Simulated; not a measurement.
# VZn7Se8, PBEsol +U: a self-consistent calculation at fixed positions

Program: an electronic-structure code (development build), plane waves with its own PAW datasets. The cell is a crystal's, with a point defect. It was generated, and needn't be a real material.

## Input

Lengths are in Å, energies in eV and positions fractional. Keys for the starting density, mixing and convergence are left out.

```yaml
crystal:
  lattice:
    - [0.0, 5.65191059, 5.65191059]
    - [5.65191059, 0.0, 5.65191059]
    - [5.65191059, 5.65191059, 0.0]
  atoms:
    - { symbol: V, position: [0.0, 0.0, 0.0], spin: 3.0 }
    - { symbol: Zn, position: [0.0, 0.0, 0.5] }
    - { symbol: Zn, position: [0.0, 0.5, 0.0] }
    - { symbol: Zn, position: [0.0, 0.5, 0.5] }
    - { symbol: Zn, position: [0.5, 0.0, 0.0] }
    - { symbol: Zn, position: [0.5, 0.0, 0.5] }
    - { symbol: Zn, position: [0.5, 0.5, 0.0] }
    - { symbol: Zn, position: [0.5, 0.5, 0.5] }
    - { symbol: Se, position: [0.125, 0.125, 0.125] }
    - { symbol: Se, position: [0.125, 0.125, 0.625] }
    - { symbol: Se, position: [0.125, 0.625, 0.125] }
    - { symbol: Se, position: [0.125, 0.625, 0.625] }
    - { symbol: Se, position: [0.625, 0.125, 0.125] }
    - { symbol: Se, position: [0.625, 0.125, 0.625] }
    - { symbol: Se, position: [0.625, 0.625, 0.125] }
    - { symbol: Se, position: [0.625, 0.625, 0.625] }
kpoints:
  mp_grid: { grid: [3, 3, 3], shift: [0.0, 0.0, 0.0] }
magnetization:
  spin_polarized: true
scf:
  occupations: { method: gaussian, width: 0.0909 }
hamiltonian:
  pseudopotentials: { kind: paw }
  xc: pbesol
  hubbard:
    projectors: all-electron-ortho-atomic
    sites: [{ species: V, l: d, u_eff: 5.06 }]
basis:
  ecutwfc: 420
```

## Result

- Free energy: -69252.1043 eV per cell, -4328.2565 eV per atom (its zero depends on the PAW datasets)
- Energy extrapolated to zero smearing: -69252.1043 eV per cell
- Valence electrons: 225
- k-points at the start of the run: 14 (the crystal's symmetry wasn't imposed)
- Spin: collinear

Electrons near each atom are the smooth valence density's integral over a sphere (radii in Å: V 1.40, Zn 1.40, Se 1.40). The spheres may overlap, only waves up to 11 Å⁻¹ are summed, and the values aren't ionic charges. The spin moments are the program's own, from other spheres that don't overlap.

| Atom | Electrons | Spin moment, μB |
|---|---|---|
| V 1 | 12.05 | 2.40 |
| Zn 2 | 11.31 | 0.01 |
| Zn 3 | 11.31 | 0.01 |
| Zn 4 | 11.31 | 0.01 |
| Zn 5 | 11.31 | 0.01 |
| Zn 6 | 11.31 | 0.01 |
| Zn 7 | 11.31 | 0.01 |
| Zn 8 | 11.31 | 0.00 |
| Se 9 | 15.18 | -0.01 |
| Se 10 | 15.17 | -0.02 |
| Se 11 | 15.17 | -0.02 |
| Se 12 | 15.12 | 0.00 |
| Se 13 | 15.17 | -0.02 |
| Se 14 | 15.12 | 0.00 |
| Se 15 | 15.12 | 0.00 |
| Se 16 | 15.12 | 0.00 |

Eigenvalues of the Hubbard occupation matrices (spin up; spin down):

- V 1 3d: 0.15 0.15 0.97 0.98 0.98; 0.03 0.03 0.08 0.10 0.10

Long-wave Fourier components of the smooth valence density, as its integral over the cell times exp(-iG·r), in electrons:

| h k l | d, Å | Re | Im |
|---|---|---|---|
| 0 1 0 | 6.526 | 0.65 | -0.02 |
| 1 0 0 | 6.526 | 0.65 | -0.02 |
| 0 0 1 | 6.526 | 0.65 | -0.02 |
| 1 1 1 | 6.526 | 0.61 | 0.07 |
| 0 1 1 | 5.652 | 0.52 | 0.03 |
| 1 0 1 | 5.652 | 0.52 | 0.03 |
| 1 1 0 | 5.652 | 0.52 | 0.03 |
| 1 -1 0 | 3.997 | 0.29 | 0.00 |
| 0 1 -1 | 3.997 | 0.29 | 0.00 |
| 1 0 -1 | 3.997 | 0.29 | 0.00 |
| 1 1 2 | 3.997 | 0.23 | 0.06 |
| 1 2 1 | 3.997 | 0.23 | 0.06 |
| 2 1 1 | 3.997 | 0.23 | 0.06 |
| 1 -1 1 | 3.408 | 0.10 | 0.05 |

This state isn't known to be the ground state.
